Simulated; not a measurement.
# Pt4Zr4Ge4, r2SCAN: a self-consistent calculation at fixed positions

Program: an electronic-structure code (development build), plane waves with its own PAW datasets. The cell is strained, with displaced atoms. It was generated, and needn't be a real material.

## Input

Lengths are in Å, energies in eV and positions fractional. Keys for the starting density, mixing and convergence are left out.

```yaml
crystal:
  lattice:
    - [6.55858, -0.04111, -0.008009]
    - [-0.024544, 3.923469, 0.001859]
    - [-0.00922, 0.003584, 7.452093]
  atoms:
    - { symbol: Pt, position: [0.124238, 0.212462, 0.062328] }
    - { symbol: Pt, position: [0.362667, 0.710764, 0.571398] }
    - { symbol: Pt, position: [0.602047, 0.267487, 0.449936] }
    - { symbol: Pt, position: [0.851455, 0.757192, 0.972944] }
    - { symbol: Zr, position: [0.005885, 0.283081, 0.693648] }
    - { symbol: Zr, position: [0.449999, 0.721628, 0.198255] }
    - { symbol: Zr, position: [0.544144, 0.231411, 0.821792] }
    - { symbol: Zr, position: [0.940767, 0.744646, 0.313829] }
    - { symbol: Ge, position: [0.231827, 0.291637, 0.399244] }
    - { symbol: Ge, position: [0.204231, 0.765384, 0.915085] }
    - { symbol: Ge, position: [0.757097, 0.268234, 0.112387] }
    - { symbol: Ge, position: [0.757018, 0.807137, 0.610004] }
kpoints:
  mp_grid: { grid: [3, 5, 3], shift: [0.0, 0.0, 0.5] }
magnetization:
  spin_polarized: false
scf:
  occupations: { method: methfessel_paxton, width: 0.113 }
  lower_state_search: "off"
hamiltonian:
  pseudopotentials: { kind: paw }
  xc: r2scan
basis:
  ecutwfc: 500
```

## Result

- Free energy: -84146.3571 eV per cell, -7012.1964 eV per atom (its zero depends on the PAW datasets)
- Energy extrapolated to zero smearing: -84146.3583 eV per cell
- Valence electrons: 176
- k-points at the start of the run: 23
- Spin: not polarised

Electrons near each atom are the smooth valence density's integral over a sphere (radii in Å: Pt 1.40, Zr 1.40, Ge 1.40). The spheres may overlap, only waves up to 11 Å⁻¹ are summed, and the values aren't ionic charges.

| Atom | Electrons |
|---|---|
| Pt 1 | 17.68 |
| Pt 2 | 17.40 |
| Pt 3 | 17.45 |
| Pt 4 | 17.66 |
| Zr 5 | 10.20 |
| Zr 6 | 10.15 |
| Zr 7 | 10.13 |
| Zr 8 | 10.28 |
| Ge 9 | 13.77 |
| Ge 10 | 14.01 |
| Ge 11 | 13.99 |
| Ge 12 | 13.69 |

Long-wave Fourier components of the smooth valence density, as the integral over the cell of the density times exp(-iG·r), in electrons:

| h k l | d, Å | Re | Im |
|---|---|---|---|
| 0 0 1 | 7.452 | 1.68 | -3.00 |
| 1 0 0 | 6.558 | 4.03 | 2.52 |
| 1 0 -1 | 4.929 | 28.1 | 3.49 |
| 1 0 1 | 4.917 | 26.2 | 1.34 |
| 0 1 0 | 3.923 | -2.51 | -0.17 |
| 0 0 2 | 3.726 | 30.8 | -7.01 |
| 0 1 1 | 3.473 | -7.52 | 6.55 |
| 0 1 -1 | 3.470 | 21.6 | -1.71 |
| 1 -1 0 | 3.385 | 4.32 | 2.21 |
| 1 1 0 | 3.348 | 4.07 | 7.00 |
| 2 0 0 | 3.279 | -18.5 | -1.85 |
| 1 0 -2 | 3.243 | -12.1 | -0.70 |
| 1 0 2 | 3.236 | 15.4 | -3.48 |
| 1 -1 -1 | 3.085 | -0.32 | -4.10 |

This state isn't known to be the ground state.
